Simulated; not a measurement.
# InLu3N, a composed functional: a self-consistent calculation at fixed positions

Program: an electronic-structure code (development build), plane waves with its own PAW datasets. The cell is strained, with displaced atoms. It was generated, and needn't be a real material.

## Input

Lengths are in Å, energies in eV and positions fractional. Keys for the starting density, mixing and convergence are left out.

```yaml
crystal:
  lattice:
    - [4.781672, -0.072448, 0.091088]
    - [-0.072448, 4.792021, 0.066537]
    - [0.091088, 0.066537, 4.847206]
  atoms:
    - { symbol: In, position: [0.020201, 0.003521, 0.007037] }
    - { symbol: Lu, position: [0.510311, 0.502454, 0.995199] }
    - { symbol: Lu, position: [0.000106, 0.498546, 0.506024] }
    - { symbol: Lu, position: [0.501573, 0.012138, 0.492382] }
    - { symbol: "N", position: [0.478584, 0.499429, 0.521593] }
kpoints:
  mp_grid: { grid: [4, 4, 4], shift: [0.0, 0.0, 0.0] }
magnetization:
  spin_polarized: false
scf:
  occupations: { method: fermi_dirac }
  lower_state_search: "off"
hamiltonian:
  pseudopotentials: { kind: paw }
  xc: { exchange: pbe, correlation: vwn5 }
basis:
  ecutwfc: 420
```

## Result

- Free energy: -50497.3086 eV per cell, -10099.4617 eV per atom (its zero depends on the PAW datasets)
- Energy extrapolated to zero smearing: -50497.2740 eV per cell
- Valence electrons: 93
- k-points at the start of the run: 36
- Spin: not polarised

Electrons near each atom are the smooth valence density's integral over a sphere (radii in Å: In 1.40, Lu 1.40, N 1.02). The spheres may overlap, only waves up to 11 Å⁻¹ are summed, and the values aren't ionic charges.

| Atom | Electrons |
|---|---|
| In 1 | 11.56 |
| Lu 2 | 22.92 |
| Lu 3 | 22.94 |
| Lu 4 | 22.93 |
| N 5 | 4.89 |

Long-wave Fourier components of the smooth valence density, as its integral over the cell times exp(-iG·r), in electrons:

| h k l | d, Å | Re | Im |
|---|---|---|---|
| 0 0 1 | 4.843 | -15.1 | 0.56 |
| 0 1 0 | 4.789 | -15.1 | -1.73 |
| 1 0 0 | 4.777 | -15.1 | -0.34 |
| 1 0 1 | 3.469 | -6.21 | 0.60 |
| 0 1 1 | 3.455 | -6.14 | -1.36 |
| 1 -1 0 | 3.436 | -6.16 | -2.34 |
| 0 1 -1 | 3.358 | -5.99 | 4.68 |
| 1 0 -1 | 3.338 | -6.20 | 0.34 |
| 1 1 0 | 3.331 | -6.22 | -0.74 |
| 1 -1 1 | 2.812 | 53.1 | -0.26 |
| 1 1 1 | 2.806 | 53.1 | -3.31 |
| 1 -1 -1 | 2.793 | 53.1 | -1.87 |
| 1 1 -1 | 2.687 | 51.5 | -4.76 |
| 0 0 2 | 2.422 | 53.4 | -0.13 |

This state isn't known to be the ground state.
